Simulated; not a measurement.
# Os4, LDA: a self-consistent calculation at fixed positions

Program: an electronic-structure code (development build), plane waves with its own PAW datasets. The cell is a known structure type with other elements put in, at an estimated volume. It was generated, and needn't be a real material.

## Input

Lengths are in Å, energies in eV and positions fractional. Keys for the starting density, mixing and convergence are left out.

```yaml
crystal:
  lattice:
    - [4.10092311, 0.0, 0.0]
    - [0.0, 5.49993883, 0.0]
    - [0.0, 0.0, 9.11792403]
  atoms:
    - { symbol: Os, position: [0.6348, 0.0205, 0.25], spin: 2, spin_axis: [1.0, 0.0, 0.0] }
    - { symbol: Os, position: [0.3652, 0.9795, 0.75], spin: 2, spin_axis: [-0.5, 0.86602, 0.0] }
    - { symbol: Os, position: [0.1348, 0.4795, 0.75], spin: 2, spin_axis: [-0.49999, -0.86603, 0.0] }
    - { symbol: Os, position: [0.8652, 0.5205, 0.25], spin: 2, spin_axis: [1.0, 1.0e-05, 0.0] }
kpoints:
  mp_grid: { grid: [5, 4, 2], shift: [0.5, 0.5, 0.5] }
magnetization:
  noncollinear: true
  spin_orbit: false
scf:
  occupations: { method: fermi_dirac, width: 0.0612 }
hamiltonian:
  pseudopotentials: { kind: paw }
  xc: lda
basis:
  ecutwfc: 420
```

## Result

- Free energy: -44445.1254 eV per cell, -11111.2813 eV per atom (its zero depends on the PAW datasets)
- Energy extrapolated to zero smearing: -44445.0060 eV per cell
- Valence electrons: 64
- k-points at the start of the run: 10
- Spin: spinor wavefunctions
- Total spin moment of the cell: about (0.0, 0.0, 0.0) μB

Electrons near each atom are the smooth valence density's integral over a sphere (radii in Å: Os 1.40). The spheres may overlap, only waves up to 11 Å⁻¹ are summed, and the values aren't ionic charges. The spin moments are the program's own, under a smooth weight round each atom that overlaps its neighbours', so an atom can show some of a neighbour's spin and they needn't add up to the total.

| Atom | Electrons | Spin moment (x, y, z), μB |
|---|---|---|
| Os 1 | 14.09 | 0.05, 1.77, 0.00 |
| Os 2 | 14.09 | 0.01, 1.77, 0.00 |
| Os 3 | 14.09 | -0.04, -1.77, 0.00 |
| Os 4 | 14.09 | -0.02, -1.77, 0.00 |

Long-wave Fourier components of the smooth valence density, as its integral over the cell times exp(-iG·r), in electrons:

| h k l | d, Å | Re | Im |
|---|---|---|---|
| 0 0 2 | 4.559 | -48.8 | 0.00 |
| 1 0 1 | 3.740 | 32.6 | 0.00 |
| 1 0 -1 | 3.740 | -32.6 | 0.00 |
| 1 1 0 | 3.288 | -25.3 | 0.00 |
| 1 -1 0 | 3.288 | -25.3 | 0.00 |
| 1 1 1 | 3.093 | 3.10 | 0.00 |
| 1 1 -1 | 3.093 | -3.10 | 0.00 |
| 1 -1 1 | 3.093 | -3.10 | 0.00 |
| 1 -1 -1 | 3.093 | 3.10 | 0.00 |
| 0 2 0 | 2.750 | 31.1 | 0.00 |
| 1 1 2 | 2.667 | 20.6 | 0.00 |
| 1 1 -2 | 2.667 | 20.6 | 0.00 |
| 1 -1 2 | 2.667 | 20.6 | 0.00 |
| 1 -1 -2 | 2.667 | 20.6 | 0.00 |

A later search on this cell and these settings reached a state 54 meV per atom lower, so the state above isn't the ground state.
